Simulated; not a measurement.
# Se6Gd2Ba2Au2, PBE: a self-consistent calculation at fixed positions

Program: an electronic-structure code (development build), plane waves with its own PAW datasets. The cell is a slab in vacuum. It was generated, and needn't be a real material.

## Input

Lengths are in Å, energies in eV and positions fractional. Keys for the starting density, mixing and convergence are left out.

```yaml
crystal:
  lattice:
    - [7.451157, 0.0, 0.0]
    - [-0.080471, -10.752871, 0.0]
    - [0.0, 0.0, 12.998858]
  atoms:
    - { symbol: Se, position: [0.599706, 0.953835, 0.203046] }
    - { symbol: Se, position: [0.078437, 0.479443, 0.286514] }
    - { symbol: Se, position: [0.102194, 0.065227, 0.305608] }
    - { symbol: Se, position: [0.604742, 0.548854, 0.201353] }
    - { symbol: Gd, position: [0.925559, 0.987173, 0.097842] }
    - { symbol: Gd, position: [0.941775, 0.493974, 0.076502] }
    - { symbol: Ba, position: [0.529879, 0.746191, 0.014662] }
    - { symbol: Ba, position: [0.407361, 0.265566, 0.163533] }
    - { symbol: Se, position: [0.067282, 0.753098, 0.109506] }
    - { symbol: Se, position: [0.819737, 0.255537, 0.095968] }
    - { symbol: Au, position: [0.74833, 0.738692, 0.238126] }
    - { symbol: Au, position: [0.951242, 0.249035, 0.267673] }
kpoints:
  mp_grid: { grid: [3, 2, 1], shift: [0.0, 0.0, 0.0] }
magnetization:
  spin_polarized: false
scf:
  occupations: { method: fermi_dirac }
  lower_state_search: "off"
hamiltonian:
  pseudopotentials: { kind: paw }
  xc: pbe
basis:
  ecutwfc: 420
```

## Result

- Free energy: -89671.1460 eV per cell, -7472.5955 eV per atom (its zero depends on the PAW datasets)
- Energy extrapolated to zero smearing: -89670.2172 eV per cell
- Valence electrons: 190
- k-points at the start of the run: 4
- Spin: not polarised

Electrons near each atom are the smooth valence density's integral over a sphere (radii in Å: Se 1.40, Gd 1.40, Ba 1.40, Au 1.40). The spheres may overlap, only waves up to 11 Å⁻¹ are summed, and the values aren't ionic charges.

| Atom | Electrons |
|---|---|
| Se 1 | 14.95 |
| Se 2 | 14.83 |
| Se 3 | 15.00 |
| Se 4 | 15.08 |
| Gd 5 | 15.84 |
| Gd 6 | 15.84 |
| Ba 7 | 7.32 |
| Ba 8 | 7.29 |
| Se 9 | 14.97 |
| Se 10 | 15.16 |
| Au 11 | 17.84 |
| Au 12 | 17.94 |

Long-wave Fourier components of the smooth valence density, as its integral over the cell times exp(-iG·r), in electrons:

| h k l | d, Å | Re | Im |
|---|---|---|---|
| 0 0 1 | 12.999 | 67.6 | -143 |
| 0 1 0 | 10.753 | -3.58 | 1.68 |
| 0 1 1 | 8.286 | -7.15 | 13.8 |
| 0 1 -1 | 8.286 | 0.00 | 10.6 |
| 1 0 0 | 7.451 | 52.7 | 42.2 |
| 0 0 2 | 6.499 | -55.9 | -63.4 |
| 1 0 1 | 6.464 | 44.1 | -10.8 |
| 1 0 -1 | 6.464 | -17.3 | 64.6 |
| 1 -1 0 | 6.146 | 5.31 | 21.3 |
| 1 1 0 | 6.103 | -9.48 | -24.1 |
| 0 1 2 | 5.562 | 11.9 | 8.27 |
| 0 1 -2 | 5.562 | -12.0 | 5.01 |
| 1 -1 1 | 5.556 | 6.10 | -14.1 |
| 1 -1 -1 | 5.556 | -29.5 | 9.70 |

This state isn't known to be the ground state.
